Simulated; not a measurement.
# H, PBE: a self-consistent calculation at fixed positions

Program: an electronic-structure code (development build), plane waves with its own PAW datasets. The system is an isolated atom, molecule or cluster in a periodic box.

## Input

Lengths are in Å, energies in eV and positions fractional. Keys for the starting density, mixing and convergence are left out.

```yaml
crystal:
  lattice:
    - [8.736655, 0.0, 0.0]
    - [0.0, 8.696917, 0.0]
    - [0.0, 0.0, 8.532203]
  atoms:
    - { symbol: H, position: [0.5, 0.5, 0.5], spin: 1.0 }
kpoints:
  mp_grid: { grid: [1, 1, 1], shift: [0.0, 0.0, 0.0] }
magnetization:
  spin_polarized: true
scf:
  occupations: { method: fermi_dirac, width: 0.0293 }
hamiltonian:
  pseudopotentials: { kind: paw }
  xc: pbe
basis:
  ecutwfc: 420
```

## Result

- Free energy: -13.6038 eV per cell, -13.6038 eV per atom (its zero depends on the PAW datasets)
- Energy extrapolated to zero smearing: -13.6038 eV per cell
- Valence electrons: 1
- k-points at the start of the run: 1
- Spin: collinear
- Total spin moment of the cell: about 1.0 μB

Electrons near each atom are the smooth valence density's integral over a sphere (radii in Å: H 0.66). The spheres may overlap, only waves up to 11 Å⁻¹ are summed, and the values aren't ionic charges. The spin moments are the program's own, from other spheres that don't overlap.

| Atom | Electrons | Spin moment, μB |
|---|---|---|
| H 1 | 0.45 | 1.00 |

Long-wave Fourier components of the smooth valence density, as its integral over the cell times exp(-iG·r), in electrons:

| h k l | d, Å | Re | Im |
|---|---|---|---|
| 1 0 0 | 8.737 | -0.93 | 0.00 |
| 0 1 0 | 8.697 | -0.93 | 0.00 |
| 0 0 1 | 8.532 | -0.92 | 0.00 |
| 1 1 0 | 6.164 | 0.86 | 0.00 |
| 1 -1 0 | 6.164 | 0.86 | 0.00 |
| 1 0 1 | 6.104 | 0.86 | 0.00 |
| 1 0 -1 | 6.104 | 0.86 | 0.00 |
| 0 1 1 | 6.091 | 0.86 | 0.00 |
| 0 1 -1 | 6.091 | 0.86 | 0.00 |
| 1 1 1 | 4.996 | -0.80 | 0.00 |
| 1 1 -1 | 4.996 | -0.80 | 0.00 |
| 1 -1 1 | 4.996 | -0.80 | 0.00 |
| 1 -1 -1 | 4.996 | -0.80 | 0.00 |
| 2 0 0 | 4.368 | 0.75 | 0.00 |

This state isn't known to be the ground state.
